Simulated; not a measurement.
# Hg2TlCo2, r2SCAN0: a self-consistent calculation at fixed positions

Program: an electronic-structure code (development build), plane waves with its own PAW datasets. The cell is a known structure type with other elements put in, at an estimated volume. It was generated, and needn't be a real material.

## Input

Lengths are in Å, energies in eV and positions fractional. Keys for the starting density, mixing and convergence are left out.

```yaml
crystal:
  lattice:
    - [0.0, 3.826064, 0.0]
    - [3.826064, 0.0, 0.0]
    - [1.913032, 1.913032, -6.625299]
  atoms:
    - { symbol: Hg, position: [0.3474, 0.3474, 0.3052] }
    - { symbol: Hg, position: [0.6526, 0.6526, 0.6948] }
    - { symbol: Tl, position: [0.0, 0.0, 0.0] }
    - { symbol: Co, position: [0.75, 0.25, 0.5] }
    - { symbol: Co, position: [0.25, 0.75, 0.5] }
kpoints:
  mp_grid: { grid: [3, 3, 2], shift: [0, 0, 0] }
magnetization:
  spin_polarized: false
scf:
  occupations: { method: fermi_dirac, width: 0.0163 }
hamiltonian:
  pseudopotentials: { kind: paw }
  xc: r2scan0
basis:
  ecutwfc: 500
```

## Result

The hybrid ran on the mesh above. Its free energy and density were then corrected to a 5×5×3 mesh, by adding the change that an r2SCAN run showed between the two meshes.

- Free energy: -49354.6021 eV per cell, -9870.9204 eV per atom (its zero depends on the PAW datasets)
- Valence electrons: 87
- k-points at the start of the run: 8
- Spin: not polarised

Electrons near each atom are the smooth valence density's integral over a sphere (radii in Å: Hg 1.40, Tl 1.40, Co 1.39). The spheres may overlap, only waves up to 11 Å⁻¹ are summed, and the values aren't ionic charges.

| Atom | Electrons |
|---|---|
| Hg 1 | 19.04 |
| Hg 2 | 19.04 |
| Tl 3 | 11.18 |
| Co 4 | 17.36 |
| Co 5 | 17.36 |

Long-wave Fourier components of the smooth valence density, as its integral over the cell times exp(-iG·r), in electrons:

| h k l | d, Å | Re | Im |
|---|---|---|---|
| 0 0 1 | 6.625 | -32.9 | 0.00 |
| 0 1 0 | 3.676 | -8.21 | 0.00 |
| 0 1 1 | 3.676 | -8.22 | 0.00 |
| 1 0 0 | 3.676 | -8.21 | 0.00 |
| 1 0 1 | 3.676 | -8.22 | 0.00 |
| 0 0 2 | 3.313 | 13.4 | 0.00 |
| 0 1 2 | 2.892 | 30.0 | 0.00 |
| 0 1 -1 | 2.892 | 30.0 | 0.00 |
| 1 0 2 | 2.892 | 30.0 | 0.00 |
| 1 0 -1 | 2.892 | 30.0 | 0.00 |
| 1 1 1 | 2.705 | 4.91 | 0.00 |
| 1 -1 0 | 2.705 | 4.89 | 0.00 |
| 1 1 0 | 2.505 | 21.3 | 0.00 |
| 1 1 2 | 2.505 | 21.3 | 0.00 |

This state isn't known to be the ground state.
